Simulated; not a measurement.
# Os2O6K2, PBEsol +U: a self-consistent calculation at fixed positions

Program: an electronic-structure code (development build), plane waves with its own PAW datasets. The cell is a known structure type with other elements put in, at an estimated volume. It was generated, and needn't be a real material.

## Input

Lengths are in Å, energies in eV and positions fractional. Keys for the starting density, mixing and convergence are left out.

```yaml
crystal:
  lattice:
    - [3.82711418, 0.0, 0.0]
    - [0.0, 3.82711418, 0.0]
    - [0.0, 0.0, 7.65422836]
  atoms:
    - { symbol: Os, position: [0.0, 0.0, 0.0], spin: 3.0 }
    - { symbol: Os, position: [0.0, 0.0, 0.5], spin: 3.0 }
    - { symbol: O, position: [0.5, 0.0, 0.0] }
    - { symbol: O, position: [0.5, 0.0, 0.5] }
    - { symbol: O, position: [0.0, 0.5, 0.0] }
    - { symbol: O, position: [0.0, 0.5, 0.5] }
    - { symbol: O, position: [0.0, 0.0, 0.25] }
    - { symbol: O, position: [0.0, 0.0, 0.75] }
    - { symbol: K, position: [0.5, 0.5, 0.25] }
    - { symbol: K, position: [0.5, 0.5, 0.75] }
kpoints:
  mp_grid: { grid: [5, 5, 3], shift: [0.0, 0.0, 0.0] }
magnetization:
  spin_polarized: true
scf:
  occupations: { method: fermi_dirac }
hamiltonian:
  pseudopotentials: { kind: paw }
  xc: pbesol
  hubbard:
    projectors: all-electron-ortho-atomic
    sites: [{ species: Os, l: d, u_eff: 3.22 }]
basis:
  ecutwfc: 420
```

## Result

- Free energy: -28890.2933 eV per cell, -2889.0293 eV per atom (its zero depends on the PAW datasets)
- Energy extrapolated to zero smearing: -28890.2167 eV per cell
- Valence electrons: 86
- k-points at the start of the run: 12
- Spin: collinear
- Total spin moment of the cell: about 2.0 μB

Electrons near each atom are the smooth valence density's integral over a sphere (radii in Å: Os 1.40, O 0.95, K 1.40). The spheres may overlap, only waves up to 11 Å⁻¹ are summed, and the values aren't ionic charges. The spin moments are the program's own, from other spheres that don't overlap.

| Atom | Electrons | Spin moment, μB |
|---|---|---|
| Os 1 | 15.95 | 0.40 |
| Os 2 | 15.95 | 0.40 |
| O 3 | 5.79 | 0.10 |
| O 4 | 5.79 | 0.10 |
| O 5 | 5.79 | 0.10 |
| O 6 | 5.79 | 0.10 |
| O 7 | 5.79 | 0.12 |
| O 8 | 5.79 | 0.12 |
| K 9 | 7.99 | 0.00 |
| K 10 | 7.99 | 0.00 |

Long-wave Fourier components of the smooth valence density, as its integral over the cell times exp(-iG·r), in electrons:

| h k l | d, Å | Re | Im |
|---|---|---|---|
| 0 0 2 | 3.827 | 19.5 | 0.00 |
| 0 1 0 | 3.827 | 19.5 | 0.00 |
| 1 0 0 | 3.827 | 19.5 | 0.00 |
| 0 1 2 | 2.706 | 16.7 | 0.00 |
| 0 1 -2 | 2.706 | 16.7 | 0.00 |
| 1 0 2 | 2.706 | 16.7 | 0.00 |
| 1 0 -2 | 2.706 | 16.7 | 0.00 |
| 1 1 0 | 2.706 | 16.7 | 0.00 |
| 1 -1 0 | 2.706 | 16.7 | 0.00 |
| 1 1 2 | 2.210 | -15.3 | 0.00 |
| 1 1 -2 | 2.210 | -15.3 | 0.00 |
| 1 -1 2 | 2.210 | -15.3 | 0.00 |
| 1 -1 -2 | 2.210 | -15.3 | 0.00 |
| 0 0 4 | 1.914 | 31.5 | 0.00 |

This state isn't known to be the ground state.
